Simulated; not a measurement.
# Br4Ge4, a composed functional: a self-consistent calculation at fixed positions

Program: an electronic-structure code (development build), plane waves with its own PAW datasets. The cell is a known structure type with other elements put in, at an estimated volume. It was generated, and needn't be a real material.

## Input

Lengths are in Å, energies in eV and positions fractional. Keys for the starting density, mixing and convergence are left out.

```yaml
crystal:
  lattice:
    - [6.730136, 0.0, 0.0]
    - [0.0, 6.101477, 0.0]
    - [0.0, 0.0, 3.943843]
  atoms:
    - { symbol: Br, position: [0.2, 0.005, 0.25] }
    - { symbol: Br, position: [0.8, 0.995, 0.75] }
    - { symbol: Br, position: [0.7, 0.495, 0.75] }
    - { symbol: Br, position: [0.3, 0.505, 0.25] }
    - { symbol: Ge, position: [0.57, 0.19, 0.25] }
    - { symbol: Ge, position: [0.43, 0.81, 0.75] }
    - { symbol: Ge, position: [0.07, 0.31, 0.75] }
    - { symbol: Ge, position: [0.93, 0.69, 0.25] }
kpoints:
  mp_grid: { grid: [3, 3, 5], shift: [0.5, 0.0, 0.5] }
magnetization:
  spin_polarized: false
scf:
  occupations: { method: methfessel_paxton, width: 0.0629 }
  lower_state_search: "off"
hamiltonian:
  pseudopotentials: { kind: paw }
  xc: { exchange: r2scan, correlation: pbe }
basis:
  ecutwfc: 500
```

## Result

- Free energy: -28372.7030 eV per cell, -3546.5879 eV per atom (its zero depends on the PAW datasets)
- Energy extrapolated to zero smearing: -28372.7021 eV per cell
- Valence electrons: 84
- k-points at the start of the run: 12
- Spin: not polarised

Electrons near each atom are the smooth valence density's integral over a sphere (radii in Å: Br 1.40, Ge 1.40). The spheres may overlap, only waves up to 11 Å⁻¹ are summed, and the values aren't ionic charges.

| Atom | Electrons |
|---|---|
| Br 1 | 6.25 |
| Br 2 | 6.25 |
| Br 3 | 6.25 |
| Br 4 | 6.25 |
| Ge 5 | 12.65 |
| Ge 6 | 12.65 |
| Ge 7 | 12.65 |
| Ge 8 | 12.65 |

Long-wave Fourier components of the smooth valence density, as its integral over the cell times exp(-iG·r), in electrons:

| h k l | d, Å | Re | Im |
|---|---|---|---|
| 1 1 0 | 4.520 | -9.58 | 0.00 |
| 1 -1 0 | 4.520 | -9.58 | 0.00 |
| 1 0 1 | 3.403 | 4.18 | 0.00 |
| 1 0 -1 | 3.403 | -4.18 | 0.00 |
| 2 0 0 | 3.365 | 15.0 | 0.00 |
| 0 2 0 | 3.051 | -16.4 | 0.00 |
| 1 1 1 | 2.972 | 32.0 | 0.00 |
| 1 1 -1 | 2.972 | -32.0 | 0.00 |
| 1 -1 1 | 2.972 | -32.0 | 0.00 |
| 1 -1 -1 | 2.972 | 32.0 | 0.00 |
| 2 1 0 | 2.947 | -27.5 | 0.00 |
| 2 -1 0 | 2.947 | 27.5 | 0.00 |
| 1 2 0 | 2.779 | 10.1 | 0.00 |
| 1 -2 0 | 2.779 | -10.1 | 0.00 |

This state isn't known to be the ground state.
